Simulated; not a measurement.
# Sn2V2Ni3, a composed functional: a self-consistent calculation at fixed positions

Program: an electronic-structure code (development build), plane waves with its own PAW datasets. The cell is a known structure type with other elements put in, at an estimated volume. It was generated, and needn't be a real material.

## Input

Lengths are in Å, energies in eV and positions fractional. Keys for the starting density, mixing and convergence are left out.

```yaml
crystal:
  lattice:
    - [5.120919, 0.0, 0.0]
    - [2.507649, 4.464922, 0.0]
    - [2.507649, 1.467697, 4.216798]
  atoms:
    - { symbol: Sn, position: [0.5, 0.5, 0.5] }
    - { symbol: V, position: [0.215, 0.215, 0.215] }
    - { symbol: V, position: [0.785, 0.785, 0.785] }
    - { symbol: Sn, position: [0.0, 0.0, 0.0] }
    - { symbol: Ni, position: [0.0, 0.5, 0.5] }
    - { symbol: Ni, position: [0.5, 0.0, 0.5] }
    - { symbol: Ni, position: [0.5, 0.5, 0.0] }
kpoints:
  mp_grid: { grid: [3, 3, 3], shift: [0, 0, 0] }
magnetization:
  spin_polarized: false
scf:
  occupations: { method: fermi_dirac }
hamiltonian:
  pseudopotentials: { kind: paw }
  xc:
    exchange: pbe
    correlation: pbe
    exx: { coeff: 0.158, omega: 0.133 }
basis:
  ecutwfc: 420
```

## Result

The hybrid ran on the mesh above. Its free energy and density were then corrected to a 4×4×4 mesh, by adding the change that a PBE run showed between the two meshes.

- Free energy: -35386.5982 eV per cell, -5055.2283 eV per atom (its zero depends on the PAW datasets)
- Valence electrons: 108
- k-points at the start of the run: 6
- Spin: not polarised

Electrons near each atom are the smooth valence density's integral over a sphere (radii in Å: Sn 1.40, V 1.40, Ni 1.38). The spheres may overlap, only waves up to 11 Å⁻¹ are summed, and the values aren't ionic charges.

| Atom | Electrons |
|---|---|
| Sn 1 | 12.58 |
| V 2 | 12.89 |
| V 3 | 12.89 |
| Sn 4 | 12.62 |
| Ni 5 | 18.60 |
| Ni 6 | 18.60 |
| Ni 7 | 18.60 |

Long-wave Fourier components of the smooth valence density, as its integral over the cell times exp(-iG·r), in electrons:

| h k l | d, Å | Re | Im |
|---|---|---|---|
| 1 0 0 | 4.217 | -11.0 | 0.00 |
| 0 0 1 | 4.217 | -11.0 | 0.00 |
| 0 1 0 | 4.217 | -11.0 | 0.00 |
| 1 1 1 | 4.160 | 34.0 | 0.00 |
| 0 1 1 | 3.639 | -13.0 | 0.00 |
| 1 0 1 | 3.639 | -13.0 | 0.00 |
| 1 1 0 | 3.639 | -13.0 | 0.00 |
| 0 1 -1 | 2.587 | 16.3 | 0.00 |
| 1 0 -1 | 2.587 | 16.3 | 0.00 |
| 1 -1 0 | 2.587 | 16.3 | 0.00 |
| 2 1 1 | 2.560 | 10.8 | 0.00 |
| 1 1 2 | 2.560 | 10.8 | 0.00 |
| 1 2 1 | 2.560 | 10.8 | 0.00 |
| 1 1 -1 | 2.205 | 36.7 | 0.00 |

This state isn't known to be the ground state.
